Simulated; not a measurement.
# Al4Hg2Se8, PBEsol: a self-consistent calculation at fixed positions

Program: an electronic-structure code (development build), plane waves with its own PAW datasets. The cell is a slab in vacuum. It was generated, and needn't be a real material.

## Input

Lengths are in Å, energies in eV and positions fractional. Keys for the starting density, mixing and convergence are left out.

```yaml
crystal:
  lattice:
    - [5.720928, 0.0, 0.0]
    - [0.394645, 5.770565, 0.0]
    - [0.0, 0.0, 24.55218311]
  atoms:
    - { symbol: Al, position: [0.206304, 0.728898, 0.47885914] }
    - { symbol: Al, position: [0.683521, 0.211572, 0.68313703] }
    - { symbol: Hg, position: [0.171592, 0.172453, 0.36963712] }
    - { symbol: Hg, position: [0.68589, 0.694089, 0.58123347] }
    - { symbol: Se, position: [0.486401, 0.460401, 0.31686297] }
    - { symbol: Se, position: [0.941844, 0.976251, 0.51995926] }
    - { symbol: Se, position: [0.926776, 0.466346, 0.43526692] }
    - { symbol: Se, position: [0.439994, 0.955903, 0.63907871] }
    - { symbol: Se, position: [0.927152, 0.942085, 0.31981277] }
    - { symbol: Se, position: [0.436672, 0.439517, 0.52583738] }
    - { symbol: Se, position: [0.430026, 0.926584, 0.43289251] }
    - { symbol: Se, position: [0.972094, 0.446943, 0.63088689] }
    - { symbol: Al, position: [0.684358, 0.682928, 0.37890219] }
    - { symbol: Al, position: [0.132157, 0.249744, 0.58319222] }
kpoints:
  mp_grid: { grid: [3, 3, 1], shift: [0.0, 0.5, 0.0] }
magnetization:
  spin_polarized: false
scf:
  occupations: { method: fermi_dirac }
hamiltonian:
  pseudopotentials: { kind: paw }
  xc: pbesol
basis:
  ecutwfc: 420
```

## Result

- Free energy: -72827.7271 eV per cell, -5201.9805 eV per atom (its zero depends on the PAW datasets)
- Energy extrapolated to zero smearing: -72827.6155 eV per cell
- Valence electrons: 180
- k-points at the start of the run: 5
- Spin: not polarised

Electrons near each atom are the smooth valence density's integral over a sphere (radii in Å: Al 1.40, Hg 1.40, Se 1.40). The spheres may overlap, only waves up to 11 Å⁻¹ are summed, and the values aren't ionic charges.

| Atom | Electrons |
|---|---|
| Al 1 | 2.74 |
| Al 2 | 1.85 |
| Hg 3 | 18.73 |
| Hg 4 | 18.79 |
| Se 5 | 14.85 |
| Se 6 | 15.12 |
| Se 7 | 15.13 |
| Se 8 | 15.12 |
| Se 9 | 14.97 |
| Se 10 | 15.12 |
| Se 11 | 15.36 |
| Se 12 | 15.54 |
| Al 13 | 2.38 |
| Al 14 | 3.06 |

Long-wave Fourier components of the smooth valence density, as its integral over the cell times exp(-iG·r), in electrons:

| h k l | d, Å | Re | Im |
|---|---|---|---|
| 0 0 1 | 24.552 | -134 | -16.5 |
| 0 0 2 | 12.276 | 37.8 | 8.74 |
| 0 0 3 | 8.184 | 31.9 | 15.2 |
| 0 0 4 | 6.138 | -37.1 | -24.9 |
| 0 1 0 | 5.771 | 0.99 | 1.86 |
| 1 0 0 | 5.708 | 1.03 | 2.97 |
| 0 1 1 | 5.617 | -10.5 | -11.1 |
| 0 1 -1 | 5.617 | 12.2 | 2.30 |
| 1 0 1 | 5.559 | -12.8 | -10.4 |
| 1 0 -1 | 5.559 | 10.3 | 4.77 |
| 0 1 2 | 5.222 | 13.4 | 20.9 |
| 0 1 -2 | 5.222 | -22.7 | -2.58 |
| 1 0 2 | 5.176 | 20.4 | 15.0 |
| 1 0 -2 | 5.176 | -19.2 | -7.71 |

This state isn't known to be the ground state.
